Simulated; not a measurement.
# CuCd2P2O8, PBE: a self-consistent calculation at fixed positions

Program: an electronic-structure code (development build), plane waves with its own PAW datasets. The cell is strained, with displaced atoms. It was generated, and needn't be a real material.

## Input

Lengths are in Å, energies in eV and positions fractional. Keys for the starting density, mixing and convergence are left out.

```yaml
crystal:
  lattice:
    - [4.909402, -0.037775, 0.072097]
    - [1.918591, 5.171112, -0.027844]
    - [0.523345, 1.691494, 6.252038]
  atoms:
    - { symbol: Cu, position: [0.995566, 0.997107, 0.994146] }
    - { symbol: Cd, position: [0.299328, 0.285664, 0.308028] }
    - { symbol: Cd, position: [0.721684, 0.708127, 0.70244] }
    - { symbol: P, position: [0.371299, 0.322035, 0.782389] }
    - { symbol: P, position: [0.615409, 0.688891, 0.204249] }
    - { symbol: O, position: [0.802794, 0.408307, 0.335738] }
    - { symbol: O, position: [0.204985, 0.631792, 0.668054] }
    - { symbol: O, position: [0.3031, 0.711901, 0.169015] }
    - { symbol: O, position: [0.69193, 0.315917, 0.843096] }
    - { symbol: O, position: [0.22046, 0.228609, 0.986008] }
    - { symbol: O, position: [0.74516, 0.777743, 0.010655] }
    - { symbol: O, position: [0.386237, 0.135764, 0.651258] }
    - { symbol: O, position: [0.597845, 0.85907, 0.342732] }
kpoints:
  mp_grid: { grid: [4, 4, 3], shift: [0.5, 0.5, 0.5] }
magnetization:
  spin_polarized: false
scf:
  occupations: { method: fermi_dirac }
  lower_state_search: "off"
hamiltonian:
  pseudopotentials: { kind: paw }
  xc: pbe
basis:
  ecutwfc: 420
```

## Result

- Free energy: -29184.9605 eV per cell, -2244.9970 eV per atom (its zero depends on the PAW datasets)
- Energy extrapolated to zero smearing: -29184.8936 eV per cell
- Valence electrons: 117
- k-points at the start of the run: 24
- Spin: not polarised

Electrons near each atom are the smooth valence density's integral over a sphere (radii in Å: Cu 1.40, Cd 1.40, P 1.39, O 0.95). The spheres may overlap, only waves up to 11 Å⁻¹ are summed, and the values aren't ionic charges.

| Atom | Electrons |
|---|---|
| Cu 1 | 18.88 |
| Cd 2 | 18.65 |
| Cd 3 | 18.70 |
| P 4 | 9.43 |
| P 5 | 11.15 |
| O 6 | 5.83 |
| O 7 | 5.76 |
| O 8 | 5.92 |
| O 9 | 5.81 |
| O 10 | 5.95 |
| O 11 | 6.11 |
| O 12 | 5.96 |
| O 13 | 6.02 |

Long-wave Fourier components of the smooth valence density, as the integral over the cell of the density times exp(-iG·r), in electrons:

| h k l | d, Å | Re | Im |
|---|---|---|---|
| 0 0 1 | 6.262 | 12.7 | 0.87 |
| 0 1 0 | 5.019 | 3.08 | 1.73 |
| 1 0 0 | 4.617 | -3.59 | 0.39 |
| 0 1 1 | 4.509 | 3.76 | 0.77 |
| 1 1 0 | 4.145 | -19.5 | -0.95 |
| 1 1 1 | 3.847 | 22.7 | -0.21 |
| 1 0 1 | 3.719 | 0.75 | 4.53 |
| 1 0 -1 | 3.713 | 37.6 | -0.76 |
| 0 1 -1 | 3.509 | 31.1 | 0.98 |
| 1 1 -1 | 3.164 | 21.3 | -1.25 |
| 0 0 2 | 3.131 | -13.0 | 2.81 |
| 0 1 2 | 3.019 | 49.4 | -2.70 |
| 1 -1 0 | 2.949 | 37.5 | -2.23 |
| 1 -1 -1 | 2.833 | 6.36 | 0.67 |

This state isn't known to be the ground state.
